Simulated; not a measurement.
# Cu2Al2O4, PBE with spin-orbit coupling: a self-consistent calculation at fixed positions

Program: an electronic-structure code (development build), plane waves with its own PAW datasets. The cell matches entry 1531583 of the Crystallography Open Database, at 0.990 times its volume per atom.

## Input

Lengths are in Å, energies in eV and positions fractional. Keys for the starting density, mixing and convergence are left out.

```yaml
crystal:
  lattice:
    - [2.809731, 0.0, 0.0]
    - [-1.404866, 2.433303, 0.0]
    - [0.0, 0.0, 11.235635]
  atoms:
    - { symbol: Cu, position: [0.3333, 0.6667, 0.25], spin: 1, spin_axis: [0.0, 0.0, 1.0] }
    - { symbol: Cu, position: [0.6666, 0.3333, 0.75], spin: 1, spin_axis: [0.0, 0.0, 1.0] }
    - { symbol: Al, position: [0.0, 0.0, 0.0] }
    - { symbol: Al, position: [0.0, 0.0, 0.5] }
    - { symbol: O, position: [0.3333, 0.6667, 0.0843] }
    - { symbol: O, position: [0.6666, 0.3333, 0.5843] }
    - { symbol: O, position: [0.3333, 0.6667, 0.4157] }
    - { symbol: O, position: [0.6667, 0.3334, 0.9157] }
kpoints:
  mp_grid: { grid: [7, 7, 2], shift: [0.0, 0.0, 0.5] }
magnetization:
  noncollinear: true
  spin_orbit: true
scf:
  occupations: { method: fermi_dirac }
hamiltonian:
  pseudopotentials: { kind: paw_fr }
  xc: pbe
basis:
  ecutwfc: 420
```

## Result

- Free energy: -16602.1106 eV per cell, -2075.2638 eV per atom (its zero depends on the PAW datasets)
- Energy extrapolated to zero smearing: -16602.1106 eV per cell
- Valence electrons: 68
- k-points at the start of the run: 98
- Spin: spinor wavefunctions, with every site's spin moment under 0.01 μB

Electrons near each atom are the smooth valence density's integral over a sphere (radii in Å: Cu 1.40, Al 1.40, O 0.95). The spheres may overlap, only waves up to 11 Å⁻¹ are summed, and the values aren't ionic charges.

| Atom | Electrons |
|---|---|
| Cu 1 | 18.94 |
| Cu 2 | 18.94 |
| Al 3 | 4.33 |
| Al 4 | 4.33 |
| O 5 | 5.89 |
| O 6 | 5.90 |
| O 7 | 5.90 |
| O 8 | 5.89 |

Long-wave Fourier components of the smooth valence density, as its integral over the cell times exp(-iG·r), in electrons:

| h k l | d, Å | Re | Im |
|---|---|---|---|
| 0 0 2 | 5.618 | -20.3 | 0.00 |
| 0 0 4 | 2.809 | 20.1 | 0.00 |
| 0 1 0 | 2.433 | -20.5 | 0.00 |
| 1 -1 0 | 2.433 | -20.5 | -0.01 |
| 1 0 0 | 2.433 | -20.5 | -0.01 |
| 0 1 1 | 2.378 | 28.8 | 0.00 |
| 0 1 -1 | 2.378 | -28.8 | 0.00 |
| 1 -1 1 | 2.378 | 28.8 | 0.01 |
| 1 -1 -1 | 2.378 | -28.8 | -0.01 |
| 1 0 1 | 2.378 | -28.8 | -0.01 |
| 1 0 -1 | 2.378 | 28.8 | 0.01 |
| 0 1 2 | 2.233 | 8.89 | 0.00 |
| 0 1 -2 | 2.233 | 8.89 | 0.00 |
| 1 -1 2 | 2.233 | 8.89 | 0.00 |

This state isn't known to be the ground state.
